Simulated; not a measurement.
# S8Cu4Zn2Rh2, a composed functional: a self-consistent calculation at fixed positions

Program: an electronic-structure code (development build), plane waves with its own PAW datasets. The cell is a known structure type with other elements put in, at an estimated volume. It was generated, and needn't be a real material.

## Input

Lengths are in Å, energies in eV and positions fractional. Keys for the starting density, mixing and convergence are left out.

```yaml
crystal:
  lattice:
    - [7.543722, 0.0, 0.0]
    - [0.0, 6.42864, 0.0]
    - [0.0, 0.0, 6.177575]
  atoms:
    - { symbol: S, position: [0.226, 0.344, 0.359] }
    - { symbol: S, position: [0.274, 0.656, 0.859] }
    - { symbol: S, position: [0.774, 0.344, 0.359] }
    - { symbol: S, position: [0.726, 0.656, 0.859] }
    - { symbol: S, position: [0.0, 0.199, 0.838] }
    - { symbol: S, position: [0.5, 0.801, 0.338] }
    - { symbol: Cu, position: [0.252, 0.324, 0.0] }
    - { symbol: Cu, position: [0.248, 0.676, 0.5] }
    - { symbol: Cu, position: [0.748, 0.324, 0.0] }
    - { symbol: Cu, position: [0.752, 0.676, 0.5] }
    - { symbol: S, position: [0.0, 0.851, 0.394] }
    - { symbol: S, position: [0.5, 0.149, 0.894] }
    - { symbol: Zn, position: [0.0, 0.848, 0.995] }
    - { symbol: Zn, position: [0.5, 0.152, 0.495] }
    - { symbol: Rh, position: [0.0, 0.179, 0.49] }
    - { symbol: Rh, position: [0.5, 0.821, 0.99] }
kpoints:
  mp_grid: { grid: [3, 3, 3], shift: [0.5, 0.5, 0.5] }
magnetization:
  spin_polarized: false
scf:
  occupations: { method: fermi_dirac, width: 0.0126 }
  lower_state_search: "off"
hamiltonian:
  pseudopotentials: { kind: paw }
  xc:
    exchange: { pbe: { weight: 1.0, kappa: 0.881, mu: 0.2333 } }
    correlation: pbe
basis:
  ecutwfc: 420
```

## Result

- Free energy: -53254.7039 eV per cell, -3328.4190 eV per atom (its zero depends on the PAW datasets)
- Energy extrapolated to zero smearing: -53254.6999 eV per cell
- Valence electrons: 182
- k-points at the start of the run: 8
- Spin: not polarised

Electrons near each atom are the smooth valence density's integral over a sphere (radii in Å: S 1.32, Cu 1.40, Zn 1.40, Rh 1.40). The spheres may overlap, only waves up to 11 Å⁻¹ are summed, and the values aren't ionic charges.

| Atom | Electrons |
|---|---|
| S 1 | 5.57 |
| S 2 | 5.57 |
| S 3 | 5.57 |
| S 4 | 5.57 |
| S 5 | 5.59 |
| S 6 | 5.59 |
| Cu 7 | 18.81 |
| Cu 8 | 18.81 |
| Cu 9 | 18.81 |
| Cu 10 | 18.81 |
| S 11 | 5.56 |
| S 12 | 5.56 |
| Zn 13 | 11.11 |
| Zn 14 | 11.11 |
| Rh 15 | 16.91 |
| Rh 16 | 16.91 |

Long-wave Fourier components of the smooth valence density, as its integral over the cell times exp(-iG·r), in electrons:

| h k l | d, Å | Re | Im |
|---|---|---|---|
| 0 1 0 | 6.429 | -8.27 | 0.00 |
| 1 1 0 | 4.893 | 0.00 | -11.3 |
| 1 -1 0 | 4.893 | 0.00 | 11.3 |
| 1 0 1 | 4.779 | -12.2 | -1.11 |
| 1 0 -1 | 4.779 | -12.2 | 1.11 |
| 0 1 1 | 4.454 | -1.85 | -19.5 |
| 0 1 -1 | 4.454 | 1.85 | -19.5 |
| 1 1 1 | 3.836 | -1.02 | -0.10 |
| 1 1 -1 | 3.836 | -1.02 | 0.10 |
| 1 -1 1 | 3.836 | -1.02 | -0.10 |
| 1 -1 -1 | 3.836 | -1.02 | 0.10 |
| 2 0 0 | 3.772 | -19.3 | 0.00 |
| 2 1 0 | 3.253 | 58.5 | 0.00 |
| 2 -1 0 | 3.253 | 58.5 | 0.00 |

This state isn't known to be the ground state.
